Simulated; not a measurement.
# Ba3MgNb2O9, r2SCAN: a self-consistent calculation at fixed positions

Program: an electronic-structure code (development build), plane waves with its own PAW datasets. The cell is strained, with displaced atoms. It was generated, and needn't be a real material.

## Input

Lengths are in Å, energies in eV and positions fractional. Keys for the starting density, mixing and convergence are left out.

```yaml
crystal:
  lattice:
    - [5.969316, 0.084083, 0.007657]
    - [-2.91184, 5.064417, -0.0542]
    - [0.009397, -0.071378, 7.291765]
  atoms:
    - { symbol: Ba, position: [0.354393, 0.670887, 0.727274] }
    - { symbol: Ba, position: [0.665002, 0.32926, 0.30469] }
    - { symbol: Ba, position: [0.989011, 0.012999, 0.989244] }
    - { symbol: Mg, position: [0.945339, 0.947643, 0.495525] }
    - { symbol: Nb, position: [0.321756, 0.641382, 0.165808] }
    - { symbol: Nb, position: [0.680792, 0.359488, 0.816303] }
    - { symbol: O, position: [0.495788, 0.008379, 0.994046] }
    - { symbol: O, position: [0.011886, 0.45863, 0.033519] }
    - { symbol: O, position: [0.456177, 0.505858, 0.977369] }
    - { symbol: O, position: [0.189218, 0.345856, 0.331485] }
    - { symbol: O, position: [0.650327, 0.858604, 0.332027] }
    - { symbol: O, position: [0.145973, 0.838551, 0.324543] }
    - { symbol: O, position: [0.356886, 0.163848, 0.670166] }
    - { symbol: O, position: [0.815943, 0.671214, 0.687535] }
    - { symbol: O, position: [0.86217, 0.179333, 0.674262] }
kpoints:
  mp_grid: { grid: [4, 4, 3], shift: [0.5, 0.5, 0.5] }
magnetization:
  spin_polarized: false
scf:
  occupations: { method: fermi_dirac }
  lower_state_search: "off"
hamiltonian:
  pseudopotentials: { kind: paw }
  xc: r2scan
basis:
  ecutwfc: 500
```

## Result

- Free energy: -34084.5024 eV per cell, -2272.3002 eV per atom (its zero depends on the PAW datasets)
- Energy extrapolated to zero smearing: -34084.5022 eV per cell
- Valence electrons: 120
- k-points at the start of the run: 24
- Spin: not polarised

Electrons near each atom are the smooth valence density's integral over a sphere (radii in Å: Ba 1.40, Mg 1.40, Nb 1.40, O 0.95). The spheres may overlap, only waves up to 11 Å⁻¹ are summed, and the values aren't ionic charges.

| Atom | Electrons |
|---|---|
| Ba 1 | 7.48 |
| Ba 2 | 7.36 |
| Ba 3 | 7.39 |
| Mg 4 | 9.55 |
| Nb 5 | 11.86 |
| Nb 6 | 11.56 |
| O 7 | 5.69 |
| O 8 | 5.81 |
| O 9 | 5.84 |
| O 10 | 5.66 |
| O 11 | 5.69 |
| O 12 | 5.64 |
| O 13 | 5.62 |
| O 14 | 5.79 |
| O 15 | 5.65 |

Long-wave Fourier components of the smooth valence density, as the integral over the cell of the density times exp(-iG·r), in electrons:

| h k l | d, Å | Re | Im |
|---|---|---|---|
| 0 0 1 | 7.291 | 6.26 | 1.22 |
| 1 0 0 | 5.217 | -2.07 | 1.52 |
| 0 1 0 | 5.104 | -3.30 | 0.33 |
| 1 -1 0 | 5.089 | 0.61 | 4.99 |
| 1 0 -1 | 4.258 | 2.95 | -3.04 |
| 1 0 1 | 4.228 | -24.8 | -8.03 |
| 0 1 -1 | 4.221 | -24.0 | -1.70 |
| 1 -1 1 | 4.198 | 0.11 | 7.07 |
| 1 -1 -1 | 4.149 | -24.7 | 2.14 |
| 0 1 1 | 4.143 | -3.22 | -2.71 |
| 0 0 2 | 3.645 | -8.16 | 2.33 |
| 1 0 -2 | 2.999 | 15.4 | 2.14 |
| 0 1 -2 | 2.994 | 8.03 | -1.18 |
| 1 1 0 | 2.993 | 14.8 | 5.05 |

This state isn't known to be the ground state.
